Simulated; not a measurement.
# K2Cr2Si2O8, BLYP: a self-consistent calculation at fixed positions

Program: an electronic-structure code (development build), plane waves with its own PAW datasets. The cell is a known structure type with other elements put in, at an estimated volume. It was generated, and needn't be a real material.

## Input

Lengths are in Å, energies in eV and positions fractional. Keys for the starting density, mixing and convergence are left out.

```yaml
crystal:
  lattice:
    - [5.14766254, 0.0, 0.0]
    - [-2.57383177, 4.45800762, 0.0]
    - [0.0, 0.0, 8.68064243]
  atoms:
    - { symbol: K, position: [0.0, 0.0, 0.25] }
    - { symbol: K, position: [0.0, 0.0, 0.75] }
    - { symbol: Cr, position: [0.33333, 0.66667, 0.061] }
    - { symbol: Cr, position: [0.66666, 0.33333, 0.561] }
    - { symbol: Si, position: [0.33333, 0.66667, 0.443] }
    - { symbol: Si, position: [0.66666, 0.33333, 0.943] }
    - { symbol: O, position: [0.33333, 0.66667, 0.241] }
    - { symbol: O, position: [0.66666, 0.33333, 0.741] }
    - { symbol: O, position: [0.6027, 0.0119, 0.997] }
    - { symbol: O, position: [0.5908, 0.6027, 0.497] }
    - { symbol: O, position: [0.9881, 0.5908, 0.997] }
    - { symbol: O, position: [0.3973, 0.9881, 0.497] }
    - { symbol: O, position: [0.4092, 0.3973, 0.997] }
    - { symbol: O, position: [0.0119, 0.4092, 0.497] }
kpoints:
  mp_grid: { grid: [4, 4, 2], shift: [0.0, 0.0, 0.0] }
magnetization:
  spin_polarized: false
scf:
  occupations: { method: fermi_dirac, width: 0.0162 }
  lower_state_search: "off"
hamiltonian:
  pseudopotentials: { kind: paw }
  xc: blyp
basis:
  ecutwfc: 420
```

## Result

- Free energy: -15695.1628 eV per cell, -1121.0831 eV per atom (its zero depends on the PAW datasets)
- Energy extrapolated to zero smearing: -15695.1539 eV per cell
- Valence electrons: 102
- k-points at the start of the run: 8
- Spin: not polarised

Electrons near each atom are the smooth valence density's integral over a sphere (radii in Å: K 1.40, Cr 1.40, Si 1.40, O 0.95). The spheres may overlap, only waves up to 11 Å⁻¹ are summed, and the values aren't ionic charges.

| Atom | Electrons |
|---|---|
| K 1 | 7.84 |
| K 2 | 7.84 |
| Cr 3 | 16.73 |
| Cr 4 | 16.73 |
| Si 5 | 7.35 |
| Si 6 | 7.35 |
| O 7 | 6.01 |
| O 8 | 6.01 |
| O 9 | 5.97 |
| O 10 | 5.97 |
| O 11 | 5.97 |
| O 12 | 5.97 |
| O 13 | 5.97 |
| O 14 | 5.97 |

Long-wave Fourier components of the smooth valence density, as its integral over the cell times exp(-iG·r), in electrons:

| h k l | d, Å | Re | Im |
|---|---|---|---|
| 0 1 0 | 4.458 | -12.3 | 0.00 |
| 1 -1 0 | 4.458 | -12.3 | 0.00 |
| 1 0 0 | 4.458 | -12.3 | 0.00 |
| 0 0 2 | 4.340 | 27.6 | -13.0 |
| 0 1 1 | 3.966 | 17.0 | 13.7 |
| 0 1 -1 | 3.966 | -17.0 | 13.7 |
| 1 -1 1 | 3.966 | 17.0 | 13.7 |
| 1 -1 -1 | 3.966 | -17.0 | 13.7 |
| 1 0 1 | 3.966 | -17.0 | -13.7 |
| 1 0 -1 | 3.966 | 17.0 | -13.7 |
| 0 1 2 | 3.110 | -19.4 | 6.29 |
| 0 1 -2 | 3.110 | -19.4 | -6.29 |
| 1 0 2 | 3.110 | -19.4 | 6.29 |
| 1 0 -2 | 3.110 | -19.4 | -6.29 |

This state isn't known to be the ground state.
